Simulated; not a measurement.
# Np2O4, PBE: a self-consistent calculation at fixed positions

Program: an electronic-structure code (development build), plane waves with its own PAW datasets. The cell is a known structure type with other elements put in, at an estimated volume. It was generated, and needn't be a real material.

## Input

Lengths are in Å, energies in eV and positions fractional. Keys for the starting density, mixing and convergence are left out.

```yaml
crystal:
  lattice:
    - [2.73616976, 2.73616976, 0.0]
    - [-2.73616976, 2.73616976, 0.0]
    - [0.0, 0.0, 5.47233953]
  atoms:
    - { symbol: Np, position: [0.0, 0.0, 0.0], spin: 3.0 }
    - { symbol: Np, position: [0.5, 0.5, 0.5], spin: 3.0 }
    - { symbol: O, position: [0.5, 0.0, 0.25] }
    - { symbol: O, position: [0.0, 0.5, 0.75] }
    - { symbol: O, position: [0.5, 0.0, 0.75] }
    - { symbol: O, position: [0.0, 0.5, 0.25] }
kpoints:
  mp_grid: { grid: [5, 5, 4], shift: [0.5, 0.5, 0.5] }
magnetization:
  spin_polarized: true
scf:
  occupations: { method: fermi_dirac, width: 0.0509 }
hamiltonian:
  pseudopotentials: { kind: paw }
  xc: pbe
basis:
  ecutwfc: 420
```

## Result

- Free energy: -31407.9284 eV per cell, -5234.6547 eV per atom (its zero depends on the PAW datasets)
- Energy extrapolated to zero smearing: -31407.8771 eV per cell
- Valence electrons: 54
- k-points at the start of the run: 12
- Spin: collinear
- Total spin moment of the cell: about 6.0 μB

Electrons near each atom are the smooth valence density's integral over a sphere (radii in Å: Np 1.40, O 0.95). The spheres may overlap, only waves up to 11 Å⁻¹ are summed, and the values aren't ionic charges. The spin moments are the program's own, from other spheres that don't overlap.

| Atom | Electrons | Spin moment, μB |
|---|---|---|
| Np 1 | 12.10 | 2.74 |
| Np 2 | 12.10 | 2.74 |
| O 3 | 5.70 | -0.08 |
| O 4 | 5.70 | -0.08 |
| O 5 | 5.70 | -0.08 |
| O 6 | 5.70 | -0.08 |

Long-wave Fourier components of the smooth valence density, as the integral over the cell of the density times exp(-iG·r), in electrons:

| h k l | d, Å | Re | Im |
|---|---|---|---|
| 0 1 1 | 3.159 | 14.1 | 0.00 |
| 0 1 -1 | 3.159 | 14.1 | 0.00 |
| 1 0 1 | 3.159 | 14.1 | 0.00 |
| 1 0 -1 | 3.159 | 14.1 | 0.00 |
| 0 0 2 | 2.736 | -5.63 | 0.00 |
| 1 1 0 | 2.736 | -5.62 | 0.00 |
| 1 -1 0 | 2.736 | -5.62 | 0.00 |
| 1 1 2 | 1.935 | 16.8 | 0.00 |
| 1 1 -2 | 1.935 | 16.8 | 0.00 |
| 1 -1 2 | 1.935 | 16.8 | 0.00 |
| 1 -1 -2 | 1.935 | 16.8 | 0.00 |
| 0 2 0 | 1.935 | 16.8 | 0.00 |
| 2 0 0 | 1.935 | 16.8 | 0.00 |
| 0 1 3 | 1.650 | 2.85 | 0.00 |

This state isn't known to be the ground state. An open f shell has many self-consistent states, and a run often ends in a higher one.
